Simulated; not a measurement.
# Au4Ba2P8, r2SCAN: a self-consistent calculation at fixed positions

Program: an electronic-structure code (development build), plane waves with its own PAW datasets. The cell is strained, with displaced atoms. It was generated, and needn't be a real material.

## Input

Lengths are in Å, energies in eV and positions fractional. Keys for the starting density, mixing and convergence are left out.

```yaml
crystal:
  lattice:
    - [-3.094323, 4.509047, 0.010206]
    - [3.133528, 0.053957, 11.164126]
    - [3.250253, 4.623653, -0.012923]
  atoms:
    - { symbol: Au, position: [0.335574, 0.579649, 0.947021] }
    - { symbol: Au, position: [0.941313, 0.908862, 0.277205] }
    - { symbol: Au, position: [0.705217, 0.423691, 0.066609] }
    - { symbol: Au, position: [0.050745, 0.076743, 0.689881] }
    - { symbol: Ba, position: [0.110937, 0.243751, 0.128282] }
    - { symbol: Ba, position: [0.868923, 0.747002, 0.860995] }
    - { symbol: P, position: [0.129318, 0.600707, 0.400531] }
    - { symbol: P, position: [0.45663, 0.597138, 0.523721] }
    - { symbol: P, position: [0.471374, 0.889904, 0.517775] }
    - { symbol: P, position: [0.398319, 0.90004, 0.110127] }
    - { symbol: P, position: [0.882576, 0.420436, 0.594222] }
    - { symbol: P, position: [0.553796, 0.420928, 0.471376] }
    - { symbol: P, position: [0.497284, 0.103086, 0.529948] }
    - { symbol: P, position: [0.583869, 0.075239, 0.917109] }
kpoints:
  mp_grid: { grid: [4, 2, 4], shift: [0.0, 0.0, 0.5] }
magnetization:
  spin_polarized: false
scf:
  occupations: { method: fermi_dirac }
  lower_state_search: "off"
hamiltonian:
  pseudopotentials: { kind: paw }
  xc: r2scan
basis:
  ecutwfc: 500
```

## Result

- Free energy: -70662.6467 eV per cell, -5047.3319 eV per atom (its zero depends on the PAW datasets)
- Energy extrapolated to zero smearing: -70662.6400 eV per cell
- Valence electrons: 136
- k-points at the start of the run: 16
- Spin: not polarised

Electrons near each atom are the smooth valence density's integral over a sphere (radii in Å: Au 1.40, Ba 1.40, P 1.39). The spheres may overlap, only waves up to 11 Å⁻¹ are summed, and the values aren't ionic charges.

| Atom | Electrons |
|---|---|
| Au 1 | 18.07 |
| Au 2 | 17.98 |
| Au 3 | 18.11 |
| Au 4 | 18.05 |
| Ba 5 | 7.31 |
| Ba 6 | 7.35 |
| P 7 | 4.84 |
| P 8 | 5.05 |
| P 9 | 4.45 |
| P 10 | 4.80 |
| P 11 | 4.81 |
| P 12 | 5.19 |
| P 13 | 4.64 |
| P 14 | 4.81 |

Long-wave Fourier components of the smooth valence density, as its integral over the cell times exp(-iG·r), in electrons:

| h k l | d, Å | Re | Im |
|---|---|---|---|
| 0 1 0 | 11.175 | -1.05 | 3.53 |
| 0 2 0 | 5.588 | 31.9 | 0.08 |
| 0 0 1 | 5.160 | 15.6 | -1.50 |
| 0 1 1 | 5.146 | -19.1 | 2.34 |
| 1 0 0 | 5.001 | 12.1 | 2.01 |
| 1 -1 0 | 4.989 | 22.4 | -0.43 |
| 1 0 1 | 4.564 | 0.67 | 0.31 |
| 0 1 -1 | 4.329 | -26.7 | -0.37 |
| 0 2 1 | 4.304 | 34.5 | 3.00 |
| 1 1 0 | 4.233 | 32.0 | -3.76 |
| 1 -1 1 | 4.226 | -14.0 | 1.98 |
| 1 1 1 | 4.225 | 18.1 | -1.54 |
| 1 -2 0 | 4.211 | 27.9 | -2.41 |
| 0 3 0 | 3.725 | -4.83 | -0.54 |

This state isn't known to be the ground state.
